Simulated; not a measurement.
# Bi4Au2O8, r2SCAN: a self-consistent calculation at fixed positions

Program: an electronic-structure code (development build), plane waves with its own PAW datasets. The cell is a known structure type with other elements put in, then strained and with its atoms displaced. It was generated, and needn't be a real material.

## Input

Lengths are in Å, energies in eV and positions fractional. Keys for the starting density, mixing and convergence are left out.

```yaml
crystal:
  lattice:
    - [-0.090973, -0.084288, 5.895219]
    - [4.34772, -4.449859, 2.942731]
    - [4.431079, 4.442245, -3.075489]
  atoms:
    - { symbol: Bi, position: [0.302141, 0.861245, 0.504259] }
    - { symbol: Bi, position: [0.186144, 0.493529, 0.857233] }
    - { symbol: Bi, position: [0.668098, 0.150916, 0.499562] }
    - { symbol: Bi, position: [0.814225, 0.497846, 0.144129] }
    - { symbol: Au, position: [0.177151, 0.004842, 2.1e-05] }
    - { symbol: Au, position: [0.671967, 0.000749, 0.999373] }
    - { symbol: O, position: [0.235711, 0.122484, 0.310252] }
    - { symbol: O, position: [0.359496, 0.694276, 0.105061] }
    - { symbol: O, position: [0.046718, 0.892249, 0.687535] }
    - { symbol: O, position: [0.945964, 0.31198, 0.888981] }
    - { symbol: O, position: [0.766536, 0.682194, 0.901069] }
    - { symbol: O, position: [0.850685, 0.897036, 0.31442] }
    - { symbol: O, position: [0.566415, 0.310181, 0.126706] }
    - { symbol: O, position: [0.439127, 0.12174, 0.690192] }
kpoints:
  mp_grid: { grid: [4, 3, 3], shift: [0.5, 0.0, 0.5] }
magnetization:
  spin_polarized: false
scf:
  occupations: { method: cold, width: 0.2368 }
  lower_state_search: "off"
hamiltonian:
  pseudopotentials: { kind: paw }
  xc: r2scan
basis:
  ecutwfc: 500
```

## Result

- Free energy: -80508.5804 eV per cell, -5750.6129 eV per atom (its zero depends on the PAW datasets)
- Energy extrapolated to zero smearing: -80508.5734 eV per cell
- Valence electrons: 146
- k-points at the start of the run: 18
- Spin: not polarised

Electrons near each atom are the smooth valence density's integral over a sphere (radii in Å: Bi 1.40, Au 1.40, O 0.95). The spheres may overlap, only waves up to 11 Å⁻¹ are summed, and the values aren't ionic charges.

| Atom | Electrons |
|---|---|
| Bi 1 | 12.68 |
| Bi 2 | 12.72 |
| Bi 3 | 12.72 |
| Bi 4 | 12.73 |
| Au 5 | 18.17 |
| Au 6 | 18.13 |
| O 7 | 5.65 |
| O 8 | 5.69 |
| O 9 | 5.68 |
| O 10 | 5.67 |
| O 11 | 5.66 |
| O 12 | 5.69 |
| O 13 | 5.68 |
| O 14 | 5.66 |

Long-wave Fourier components of the smooth valence density, as its integral over the cell times exp(-iG·r), in electrons:

| h k l | d, Å | Re | Im |
|---|---|---|---|
| 0 1 0 | 6.223 | 32.4 | -2.77 |
| 0 0 1 | 6.208 | 32.9 | -0.26 |
| 1 0 -1 | 4.962 | -2.75 | 0.36 |
| 1 1 -1 | 4.962 | -0.91 | -1.32 |
| 1 0 0 | 4.834 | 0.33 | -0.47 |
| 1 1 0 | 4.824 | 0.69 | 0.07 |
| 0 1 -1 | 4.403 | -8.16 | 0.31 |
| 0 1 1 | 4.388 | -8.72 | 0.66 |
| 1 1 -2 | 3.331 | 17.4 | 10.7 |
| 1 0 -2 | 3.328 | -16.5 | -11.5 |
| 1 -1 -1 | 3.292 | 16.0 | 11.5 |
| 1 2 -1 | 3.292 | -17.9 | -11.6 |
| 1 -1 0 | 3.257 | -15.7 | -11.5 |
| 1 2 0 | 3.248 | 16.3 | 10.7 |

This state isn't known to be the ground state.
